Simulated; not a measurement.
# Rb3Se2O8H, a composed functional: a self-consistent calculation at fixed positions

Program: an electronic-structure code (development build), plane waves with its own PAW datasets. The cell is a known structure type with other elements put in, at an estimated volume. It was generated, and needn't be a real material.

## Input

Lengths are in Å, energies in eV and positions fractional. Keys for the starting density, mixing and convergence are left out.

```yaml
crystal:
  lattice:
    - [5.293352, 3.101441, 0.0]
    - [5.293352, -3.101441, 0.0]
    - [3.123822, 0.0, -7.584596]
  atoms:
    - { symbol: Rb, position: [0.0, 0.0, 0.0] }
    - { symbol: Rb, position: [0.19775, 0.19775, 0.39309] }
    - { symbol: Rb, position: [0.80225, 0.80225, 0.60691] }
    - { symbol: Se, position: [0.42695, 0.42695, 0.76459] }
    - { symbol: Se, position: [0.57305, 0.57305, 0.23541] }
    - { symbol: O, position: [0.6984, 0.27338, 0.30997] }
    - { symbol: O, position: [0.72662, 0.3016, 0.69003] }
    - { symbol: O, position: [0.3016, 0.72662, 0.69003] }
    - { symbol: O, position: [0.27338, 0.6984, 0.30997] }
    - { symbol: O, position: [0.39012, 0.39012, 0.97966] }
    - { symbol: O, position: [0.60988, 0.60988, 0.02034] }
    - { symbol: O, position: [0.28684, 0.28684, 0.73664] }
    - { symbol: O, position: [0.71316, 0.71316, 0.26336] }
    - { symbol: H, position: [0.5, 0.5, 0.0] }
kpoints:
  mp_grid: { grid: [4, 4, 3], shift: [0.0, 0.0, 0.5] }
magnetization:
  spin_polarized: false
scf:
  occupations: { method: fermi_dirac }
  lower_state_search: "off"
hamiltonian:
  pseudopotentials: { kind: paw }
  xc: { exchange: slater, correlation: vwn5 }
basis:
  ecutwfc: 420
```

## Result

- Free energy: -24736.0987 eV per cell, -1766.8642 eV per atom (its zero depends on the PAW datasets)
- Energy extrapolated to zero smearing: -24736.0987 eV per cell
- Valence electrons: 108
- k-points at the start of the run: 17
- Spin: not polarised

Electrons near each atom are the smooth valence density's integral over a sphere (radii in Å: Rb 1.40, Se 1.40, O 0.95, H 0.66). The spheres may overlap, only waves up to 11 Å⁻¹ are summed, and the values aren't ionic charges.

| Atom | Electrons |
|---|---|
| Rb 1 | 7.43 |
| Rb 2 | 7.43 |
| Rb 3 | 7.43 |
| Se 4 | 19.04 |
| Se 5 | 19.04 |
| O 6 | 5.82 |
| O 7 | 5.82 |
| O 8 | 5.82 |
| O 9 | 5.82 |
| O 10 | 5.85 |
| O 11 | 5.85 |
| O 12 | 5.82 |
| O 13 | 5.82 |
| H 14 | 0.77 |

Long-wave Fourier components of the smooth valence density, as its integral over the cell times exp(-iG·r), in electrons:

| h k l | d, Å | Re | Im |
|---|---|---|---|
| 0 0 1 | 7.585 | 1.12 | 0.00 |
| 0 1 0 | 5.239 | -30.1 | 0.00 |
| 1 0 0 | 5.239 | -30.1 | 0.00 |
| 1 1 1 | 5.089 | -16.9 | 0.00 |
| 1 1 0 | 4.894 | 26.8 | 0.00 |
| 0 1 1 | 4.792 | 9.23 | 0.00 |
| 1 0 1 | 4.792 | 9.23 | 0.00 |
| 0 1 -1 | 3.951 | -20.3 | 0.00 |
| 1 0 -1 | 3.951 | -20.3 | 0.00 |
| 0 0 2 | 3.792 | -30.1 | 0.00 |
| 1 1 2 | 3.773 | -15.1 | 0.00 |
| 1 1 -1 | 3.543 | 32.9 | 0.00 |
| 0 1 2 | 3.421 | 34.2 | 0.00 |
| 1 0 2 | 3.421 | 34.2 | 0.00 |

This state isn't known to be the ground state.
